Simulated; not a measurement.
# Si4H4B, BLYP: a self-consistent calculation at fixed positions

Program: an electronic-structure code (development build), plane waves with its own PAW datasets. The cell is a crystal's, with a point defect. It was generated, and needn't be a real material.

## Input

Lengths are in Å, energies in eV and positions fractional. Keys for the starting density, mixing and convergence are left out.

```yaml
crystal:
  lattice:
    - [5.803905, 3.361634, 0.032285]
    - [-1.920669, 3.337444, -0.014253]
    - [0.032808, -0.004263, 5.462435]
  atoms:
    - { symbol: Si, position: [0.178127, 0.486575, 0.095254] }
    - { symbol: Si, position: [0.656567, 0.986636, 0.081018] }
    - { symbol: Si, position: [0.34334, 0.977466, 0.925416] }
    - { symbol: Si, position: [0.839859, 0.472482, 0.912417] }
    - { symbol: H, position: [0.153125, 0.486638, 0.33584] }
    - { symbol: H, position: [0.657445, 0.9728, 0.353243] }
    - { symbol: H, position: [0.302872, 0.0141, 0.677697] }
    - { symbol: H, position: [0.827788, 0.517071, 0.648313] }
    - { symbol: B, position: [0.435485, 0.478064, 0.514357] }
kpoints:
  mp_grid: { grid: [3, 5, 4], shift: [0.0, 0.0, 0.0] }
magnetization:
  spin_polarized: false
scf:
  occupations: { method: fermi_dirac }
  lower_state_search: "off"
hamiltonian:
  pseudopotentials: { kind: paw }
  xc: blyp
total_charge: 1
basis:
  ecutwfc: 420
```

## Result

- Free energy: -2774.9045 eV per cell, -308.3227 eV per atom (its zero depends on the PAW datasets)
- Energy extrapolated to zero smearing: -2774.8783 eV per cell
- Valence electrons: 22
- k-points at the start of the run: 31
- Spin: not polarised

Electrons near each atom are the smooth valence density's integral over a sphere (radii in Å: Si 1.40, H 0.66, B 1.15). The spheres may overlap, only waves up to 11 Å⁻¹ are summed, and the values aren't ionic charges.

| Atom | Electrons |
|---|---|
| Si 1 | 3.65 |
| Si 2 | 3.53 |
| Si 3 | 3.71 |
| Si 4 | 3.42 |
| H 5 | 0.81 |
| H 6 | 0.70 |
| H 7 | 0.76 |
| H 8 | 0.72 |
| B 9 | 1.84 |

Long-wave Fourier components of the smooth valence density, as its integral over the cell times exp(-iG·r), in electrons:

| h k l | d, Å | Re | Im |
|---|---|---|---|
| 1 0 0 | 6.707 | -2.43 | -1.10 |
| 0 0 1 | 5.462 | 5.27 | 0.02 |
| 1 0 1 | 4.255 | 0.95 | 0.39 |
| 1 0 -1 | 4.215 | 1.32 | 0.41 |
| 0 1 0 | 3.851 | -1.61 | -0.18 |
| 2 0 0 | 3.353 | -3.22 | 0.83 |
| 1 1 0 | 3.343 | -3.31 | 0.25 |
| 1 -1 0 | 3.335 | -2.87 | 0.70 |
| 0 1 -1 | 3.158 | 1.34 | 0.05 |
| 0 1 1 | 3.136 | 1.45 | 0.13 |
| 2 0 1 | 2.870 | -5.15 | -0.63 |
| 1 -1 1 | 2.861 | 1.39 | 0.00 |
| 1 1 -1 | 2.854 | -5.09 | -1.13 |
| 1 1 1 | 2.850 | 1.73 | -0.21 |

This state isn't known to be the ground state.
